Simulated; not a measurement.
# Ru2Ti2, r2SCAN: a self-consistent calculation at fixed positions

Program: an electronic-structure code (development build), plane waves with its own PAW datasets. The cell is strained, with displaced atoms. It was generated, and needn't be a real material.

## Input

Lengths are in Å, energies in eV and positions fractional. Keys for the starting density, mixing and convergence are left out.

```yaml
crystal:
  lattice:
    - [3.126555, 0.001871, -3.125337]
    - [4.2e-05, 3.126343, -0.001829]
    - [3.130012, -0.001787, 3.128794]
  atoms:
    - { symbol: Ru, position: [0.951672, 0.013889, 0.999076] }
    - { symbol: Ru, position: [0.507678, 0.994398, 0.525465] }
    - { symbol: Ti, position: [0.004809, 0.387731, 0.521204] }
    - { symbol: Ti, position: [0.492321, 0.506261, 0.020833] }
kpoints:
  mp_grid: { grid: [4, 6, 4], shift: [0.5, 0.0, 0.5] }
magnetization:
  spin_polarized: false
scf:
  occupations: { method: fermi_dirac }
  lower_state_search: "off"
hamiltonian:
  pseudopotentials: { kind: paw }
  xc: r2scan
basis:
  ecutwfc: 500
```

## Result

- Free energy: -16792.7861 eV per cell, -4198.1965 eV per atom (its zero depends on the PAW datasets)
- Energy extrapolated to zero smearing: -16792.7558 eV per cell
- Valence electrons: 56
- k-points at the start of the run: 48
- Spin: not polarised

Electrons near each atom are the smooth valence density's integral over a sphere (radii in Å: Ru 1.40, Ti 1.40). The spheres may overlap, only waves up to 11 Å⁻¹ are summed, and the values aren't ionic charges.

| Atom | Electrons |
|---|---|
| Ru 1 | 15.32 |
| Ru 2 | 15.29 |
| Ti 3 | 11.16 |
| Ti 4 | 11.06 |

Long-wave Fourier components of the smooth valence density, as the integral over the cell of the density times exp(-iG·r), in electrons:

| h k l | d, Å | Re | Im |
|---|---|---|---|
| 0 0 1 | 4.426 | 0.16 | 2.11 |
| 1 0 0 | 4.421 | -0.56 | 3.66 |
| 1 0 1 | 3.128 | 4.51 | 2.86 |
| 1 0 -1 | 3.127 | 4.74 | 1.97 |
| 0 1 0 | 3.126 | 6.84 | -5.17 |
| 0 1 -1 | 2.554 | -1.94 | 1.79 |
| 1 1 0 | 2.554 | 1.19 | -2.08 |
| 0 1 1 | 2.553 | -0.85 | 4.84 |
| 1 -1 0 | 2.551 | 0.99 | 8.57 |
| 0 0 2 | 2.213 | 23.5 | -4.84 |
| 1 1 -1 | 2.212 | 22.2 | 7.01 |
| 1 1 1 | 2.211 | 23.1 | 2.45 |
| 1 -1 1 | 2.211 | 21.5 | -3.35 |
| 2 0 0 | 2.210 | 22.9 | 3.38 |

This state isn't known to be the ground state.
